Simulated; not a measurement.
# CdN3O6Cs, r2SCAN: a self-consistent calculation at fixed positions

Program: an electronic-structure code (development build), plane waves with its own PAW datasets. The cell is a known structure type with other elements put in, at an estimated volume. It was generated, and needn't be a real material.

## Input

Lengths are in Å, energies in eV and positions fractional. Keys for the starting density, mixing and convergence are left out.

```yaml
crystal:
  lattice:
    - [3.861166, 2.229243, 3.116162]
    - [-3.861166, 2.229243, 3.116162]
    - [0.0, -4.458496, 3.116162]
  atoms:
    - { symbol: Cd, position: [0.0123, 0.0122, 0.0123] }
    - { symbol: "N", position: [0.0294, 0.0757, 0.4633] }
    - { symbol: "N", position: [0.4633, 0.0294, 0.0757] }
    - { symbol: "N", position: [0.0757, 0.4633, 0.0294] }
    - { symbol: O, position: [0.8367, 0.0636, 0.5892] }
    - { symbol: O, position: [0.5892, 0.8367, 0.0636] }
    - { symbol: O, position: [0.0636, 0.5892, 0.8367] }
    - { symbol: O, position: [0.2325, 0.0682, 0.577] }
    - { symbol: O, position: [0.577, 0.2325, 0.0682] }
    - { symbol: O, position: [0.0682, 0.577, 0.2325] }
    - { symbol: Cs, position: [0.5476, 0.5475, 0.5476] }
kpoints:
  mp_grid: { grid: [4, 4, 4], shift: [0.0, 0.0, 0.0] }
magnetization:
  spin_polarized: false
scf:
  occupations: { method: fermi_dirac }
  lower_state_search: "off"
hamiltonian:
  pseudopotentials: { kind: paw }
  xc: r2scan
basis:
  ecutwfc: 500
```

## Result

- Free energy: -18512.1935 eV per cell, -1682.9267 eV per atom (its zero depends on the PAW datasets)
- Energy extrapolated to zero smearing: -18512.1935 eV per cell
- Valence electrons: 80
- k-points at the start of the run: 36
- Spin: not polarised

Electrons near each atom are the smooth valence density's integral over a sphere (radii in Å: Cd 1.40, N 1.02, O 0.95, Cs 1.40). The spheres may overlap, only waves up to 11 Å⁻¹ are summed, and the values aren't ionic charges.

| Atom | Electrons |
|---|---|
| Cd 1 | 18.48 |
| N 2 | 5.95 |
| N 3 | 5.95 |
| N 4 | 5.95 |
| O 5 | 5.95 |
| O 6 | 5.95 |
| O 7 | 5.95 |
| O 8 | 5.93 |
| O 9 | 5.93 |
| O 10 | 5.93 |
| Cs 11 | 6.70 |

Long-wave Fourier components of the smooth valence density, as its integral over the cell times exp(-iG·r), in electrons:

| h k l | d, Å | Re | Im |
|---|---|---|---|
| 0 0 1 | 5.439 | 19.1 | -3.00 |
| 0 1 0 | 5.439 | 19.1 | -2.99 |
| 1 0 0 | 5.439 | 19.1 | -3.00 |
| 0 1 -1 | 3.861 | 8.05 | 2.41 |
| 1 0 -1 | 3.861 | 8.05 | -2.40 |
| 1 -1 0 | 3.861 | 8.05 | 2.38 |
| 0 1 1 | 3.831 | 8.49 | 2.06 |
| 1 0 1 | 3.831 | 8.49 | 2.04 |
| 1 1 0 | 3.831 | 8.49 | 2.06 |
| 1 -1 1 | 3.148 | -4.66 | 3.95 |
| 1 -1 -1 | 3.148 | -4.66 | -3.97 |
| 1 1 -1 | 3.148 | -4.66 | 3.97 |
| 1 1 1 | 3.116 | -1.00 | 11.5 |
| 0 0 2 | 2.720 | 24.8 | -15.6 |

This state isn't known to be the ground state.
